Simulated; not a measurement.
# H3PtNa2, BLYP: a self-consistent calculation at fixed positions

Program: an electronic-structure code (development build), plane waves with its own PAW datasets. The cell is a crystal's, with a point defect. It was generated, and needn't be a real material.

## Input

Lengths are in Å, energies in eV and positions fractional. Keys for the starting density, mixing and convergence are left out.

```yaml
crystal:
  lattice:
    - [-2.705951, 2.690279, 3.450216]
    - [2.598393, -2.636445, 3.325138]
    - [2.689397, 2.619891, -3.408495]
  atoms:
    - { symbol: H, position: [0.21267, 0.78704, 0.025683] }
    - { symbol: H, position: [0.811045, 0.796037, 0.579727] }
    - { symbol: H, position: [0.830331, 0.218671, 0.019878] }
    - { symbol: Pt, position: [0.002711, 0.031981, 0.039843] }
    - { symbol: Na, position: [0.743067, 0.24281, 0.503036] }
    - { symbol: Na, position: [0.178312, 0.711925, 0.408182] }
kpoints:
  mp_grid: { grid: [4, 5, 5], shift: [0.0, 0.0, 0.5] }
magnetization:
  spin_polarized: false
scf:
  occupations: { method: fermi_dirac }
  lower_state_search: "off"
hamiltonian:
  pseudopotentials: { kind: paw }
  xc: blyp
basis:
  ecutwfc: 420
```

## Result

- Free energy: -15576.0415 eV per cell, -2596.0069 eV per atom (its zero depends on the PAW datasets)
- Energy extrapolated to zero smearing: -15576.0105 eV per cell
- Valence electrons: 39
- k-points at the start of the run: 51
- Spin: not polarised

Electrons near each atom are the smooth valence density's integral over a sphere (radii in Å: H 0.66, Pt 1.40, Na 1.40). The spheres may overlap, only waves up to 11 Å⁻¹ are summed, and the values aren't ionic charges.

| Atom | Electrons |
|---|---|
| H 1 | 0.71 |
| H 2 | 0.65 |
| H 3 | 1.01 |
| Pt 4 | 17.40 |
| Na 5 | 8.25 |
| Na 6 | 8.34 |

Long-wave Fourier components of the smooth valence density, as its integral over the cell times exp(-iG·r), in electrons:

| h k l | d, Å | Re | Im |
|---|---|---|---|
| 1 0 -1 | 4.232 | 15.6 | 2.31 |
| 1 0 0 | 4.211 | 17.7 | 1.17 |
| 0 1 -1 | 4.147 | 11.3 | 0.33 |
| 0 1 0 | 4.104 | 12.6 | -2.12 |
| 1 -1 0 | 3.757 | -2.15 | 1.02 |
| 0 0 1 | 3.735 | 0.26 | -6.90 |
| 1 1 -1 | 3.386 | 0.45 | -1.28 |
| 1 -1 1 | 2.655 | 18.7 | 4.46 |
| 1 -1 -1 | 2.643 | 19.2 | 1.58 |
| 2 0 -1 | 2.558 | 20.5 | 4.55 |
| 1 1 -2 | 2.523 | 20.9 | 0.48 |
| 1 1 0 | 2.495 | 20.2 | 2.74 |
| 0 2 -1 | 2.474 | 20.1 | -1.46 |
| 2 -1 0 | 2.264 | 3.60 | 0.80 |

This state isn't known to be the ground state.
